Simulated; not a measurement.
# BaEr2CoO5, r2SCAN: a self-consistent calculation at fixed positions

Program: an electronic-structure code (development build), plane waves with its own PAW datasets. The cell is strained, with displaced atoms. It was generated, and needn't be a real material.

## Input

Lengths are in Å, energies in eV and positions fractional. Keys for the starting density, mixing and convergence are left out.

```yaml
crystal:
  lattice:
    - [0.128737, 5.985557, 0.12593]
    - [3.99174, 0.083311, 0.065444]
    - [1.960154, 2.909803, -5.63576]
  atoms:
    - { symbol: Ba, position: [0.995456, 0.000517, 0.99977] }
    - { symbol: Er, position: [0.699179, 0.208476, 0.593237] }
    - { symbol: Er, position: [0.296602, 0.803294, 0.410056] }
    - { symbol: Co, position: [0.501485, 0.490105, 0.000461] }
    - { symbol: O, position: [0.504012, 0.009066, 0.996511] }
    - { symbol: O, position: [0.107657, 0.349066, 0.306581] }
    - { symbol: O, position: [0.59289, 0.346783, 0.300927] }
    - { symbol: O, position: [0.890874, 0.650362, 0.6928] }
    - { symbol: O, position: [0.413986, 0.65263, 0.696784] }
kpoints:
  mp_grid: { grid: [4, 5, 3], shift: [0.5, 0.5, 0.0] }
magnetization:
  spin_polarized: false
scf:
  occupations: { method: fermi_dirac, width: 0.0848 }
  lower_state_search: standard
hamiltonian:
  pseudopotentials: { kind: paw }
  xc: r2scan
basis:
  ecutwfc: 500
```

## Result

- Free energy: -38142.6723 eV per cell, -4238.0747 eV per atom (its zero depends on the PAW datasets)
- Energy extrapolated to zero smearing: -38142.3341 eV per cell
- Valence electrons: 101
- k-points at the start of the run: 30
- Spin: not polarised

Electrons near each atom are the smooth valence density's integral over a sphere (radii in Å: Ba 1.40, Er 1.40, Co 1.39, O 0.95). The spheres may overlap, only waves up to 11 Å⁻¹ are summed, and the values aren't ionic charges.

| Atom | Electrons |
|---|---|
| Ba 1 | 7.31 |
| Er 2 | 19.97 |
| Er 3 | 19.95 |
| Co 4 | 16.52 |
| O 5 | 5.73 |
| O 6 | 5.60 |
| O 7 | 5.63 |
| O 8 | 5.61 |
| O 9 | 5.64 |

Long-wave Fourier components of the smooth valence density, as the integral over the cell of the density times exp(-iG·r), in electrons:

| h k l | d, Å | Re | Im |
|---|---|---|---|
| 0 0 1 | 5.725 | -11.5 | 0.38 |
| 1 0 0 | 5.392 | -26.1 | 0.58 |
| 1 0 1 | 5.211 | -24.9 | 0.18 |
| 0 1 0 | 3.804 | -6.03 | -1.55 |
| 0 1 1 | 3.728 | -6.63 | -1.50 |
| 1 1 1 | 3.382 | -17.2 | 2.13 |
| 1 0 -1 | 3.280 | 10.7 | 1.05 |
| 1 -1 0 | 3.256 | -17.5 | -2.49 |
| 1 0 2 | 3.158 | 10.3 | 0.02 |
| 2 0 1 | 2.989 | 31.1 | 0.49 |
| 1 1 0 | 2.980 | 34.6 | 0.34 |
| 0 0 2 | 2.863 | 17.5 | -0.23 |
| 1 1 2 | 2.849 | 34.2 | -0.10 |
| 1 -1 1 | 2.835 | 33.9 | 0.07 |

This state isn't known to be the ground state. Spin polarisation was switched off, and a magnetic state may lie much lower.
